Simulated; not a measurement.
# C4K2Ag2, r2SCAN: a self-consistent calculation at fixed positions

Program: an electronic-structure code (development build), plane waves with its own PAW datasets. The cell is a known structure type with other elements put in, at an estimated volume. It was generated, and needn't be a real material.

## Input

Lengths are in Å, energies in eV and positions fractional. Keys for the starting density, mixing and convergence are left out.

```yaml
crystal:
  lattice:
    - [5.135522, 0.0, 0.0]
    - [0.0, 5.135522, 0.0]
    - [0.0, 0.0, 7.95756]
  atoms:
    - { symbol: C, position: [0.1223, 0.5, 0.5] }
    - { symbol: C, position: [0.5, 0.1223, 0.0] }
    - { symbol: C, position: [0.8777, 0.5, 0.5] }
    - { symbol: C, position: [0.5, 0.8777, 0.0] }
    - { symbol: K, position: [0.0, 0.0, 0.25] }
    - { symbol: K, position: [0.0, 0.0, 0.75] }
    - { symbol: Ag, position: [0.5, 0.5, 0.0] }
    - { symbol: Ag, position: [0.5, 0.5, 0.5] }
kpoints:
  mp_grid: { grid: [4, 4, 3], shift: [0.0, 0.0, 0.5] }
magnetization:
  spin_polarized: false
scf:
  occupations: { method: fermi_dirac }
  lower_state_search: "off"
hamiltonian:
  pseudopotentials: { kind: paw }
  xc: r2scan
basis:
  ecutwfc: 500
```

## Result

- Free energy: -19296.4891 eV per cell, -2412.0611 eV per atom (its zero depends on the PAW datasets)
- Energy extrapolated to zero smearing: -19296.4891 eV per cell
- Valence electrons: 72
- k-points at the start of the run: 12
- Spin: not polarised

Electrons near each atom are the smooth valence density's integral over a sphere (radii in Å: C 1.06, K 1.40, Ag 1.40). The spheres may overlap, only waves up to 11 Å⁻¹ are summed, and the values aren't ionic charges.

| Atom | Electrons |
|---|---|
| C 1 | 4.32 |
| C 2 | 4.32 |
| C 3 | 4.32 |
| C 4 | 4.32 |
| K 5 | 7.79 |
| K 6 | 7.79 |
| Ag 7 | 18.48 |
| Ag 8 | 18.48 |

Long-wave Fourier components of the smooth valence density, as the integral over the cell of the density times exp(-iG·r), in electrons:

| h k l | d, Å | Re | Im |
|---|---|---|---|
| 0 1 0 | 5.136 | -20.6 | 0.00 |
| 1 0 0 | 5.136 | -20.6 | 0.00 |
| 0 1 1 | 4.315 | 10.9 | 0.00 |
| 0 1 -1 | 4.315 | 10.9 | 0.00 |
| 1 0 1 | 4.315 | -10.9 | 0.00 |
| 1 0 -1 | 4.315 | -10.9 | 0.00 |
| 0 0 2 | 3.979 | 29.3 | 0.00 |
| 1 1 0 | 3.631 | 32.0 | 0.00 |
| 1 -1 0 | 3.631 | 32.0 | 0.00 |
| 0 1 2 | 3.145 | -37.9 | 0.00 |
| 0 1 -2 | 3.145 | -37.9 | 0.00 |
| 1 0 2 | 3.145 | -37.9 | 0.00 |
| 1 0 -2 | 3.145 | -37.9 | 0.00 |
| 1 1 2 | 2.682 | 8.18 | 0.00 |

This state isn't known to be the ground state.
